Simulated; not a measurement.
# Ti4Nd2Li2, r2SCAN: a self-consistent calculation at fixed positions

Program: an electronic-structure code (development build), plane waves with its own PAW datasets. The cell is a known structure type with other elements put in, at an estimated volume. It was generated, and needn't be a real material.

## Input

Lengths are in Å, energies in eV and positions fractional. Keys for the starting density, mixing and convergence are left out.

```yaml
crystal:
  lattice:
    - [4.09141993, 0.0, 0.0]
    - [2.04570946, -8.31538463, 0.0]
    - [0.0, 0.0, -4.16413591]
  atoms:
    - { symbol: Ti, position: [0.459, 0.082, 0.75], spin: 1.0 }
    - { symbol: Ti, position: [0.541, 0.918, 0.25], spin: -1.0 }
    - { symbol: Nd, position: [0.099, 0.802, 0.75], spin: 3.0 }
    - { symbol: Nd, position: [0.901, 0.198, 0.25], spin: -3.0 }
    - { symbol: Ti, position: [0.754, 0.492, 0.75], spin: 1.0 }
    - { symbol: Ti, position: [0.246, 0.508, 0.25], spin: -1.0 }
    - { symbol: Li, position: [0.316, 0.368, 0.75], spin: 0.0 }
    - { symbol: Li, position: [0.684, 0.632, 0.25], spin: 0.0 }
kpoints:
  mp_grid: { grid: [5, 2, 4], shift: [0.0, 0.5, 0.0] }
magnetization:
  spin_polarized: true
scf:
  occupations: { method: fermi_dirac }
hamiltonian:
  pseudopotentials: { kind: paw }
  xc: r2scan
basis:
  ecutwfc: 500
```

## Result

- Free energy: -25111.8004 eV per cell, -3138.9751 eV per atom (its zero depends on the PAW datasets)
- Energy extrapolated to zero smearing: -25111.6571 eV per cell
- Valence electrons: 82
- k-points at the start of the run: 15
- Spin: collinear
- Total spin moment of the cell: about 0.0 μB

Electrons near each atom are the smooth valence density's integral over a sphere (radii in Å: Ti 1.40, Nd 1.40, Li 1.40). The spheres may overlap, only waves up to 11 Å⁻¹ are summed, and the values aren't ionic charges. The spin moments are the program's own, from other spheres that don't overlap.

| Atom | Electrons | Spin moment, μB |
|---|---|---|
| Ti 1 | 11.08 | -0.05 |
| Ti 2 | 11.08 | 0.05 |
| Nd 3 | 11.68 | 3.13 |
| Nd 4 | 11.68 | -3.13 |
| Ti 5 | 10.95 | 0.32 |
| Ti 6 | 10.95 | -0.33 |
| Li 7 | 3.65 | -0.01 |
| Li 8 | 3.65 | 0.01 |

Long-wave Fourier components of the smooth valence density, as its integral over the cell times exp(-iG·r), in electrons:

| h k l | d, Å | Re | Im |
|---|---|---|---|
| 0 1 0 | 8.315 | 1.41 | 0.00 |
| 0 2 0 | 4.158 | 12.5 | 0.00 |
| 1 0 0 | 3.973 | -4.12 | 0.00 |
| 1 1 0 | 3.973 | -4.13 | 0.00 |
| 0 1 1 | 3.723 | -3.38 | 0.00 |
| 0 1 -1 | 3.723 | 3.38 | 0.00 |
| 1 2 0 | 3.292 | -12.9 | 0.00 |
| 1 -1 0 | 3.292 | -12.9 | 0.00 |
| 0 2 1 | 2.942 | -0.67 | 0.00 |
| 0 2 -1 | 2.942 | 0.67 | 0.00 |
| 1 0 1 | 2.874 | 0.18 | 0.00 |
| 1 0 -1 | 2.874 | -0.18 | 0.00 |
| 1 1 1 | 2.874 | -0.18 | 0.00 |
| 1 1 -1 | 2.874 | 0.18 | 0.00 |

This state isn't known to be the ground state. An open f shell has many self-consistent states, and a run often ends in a higher one.
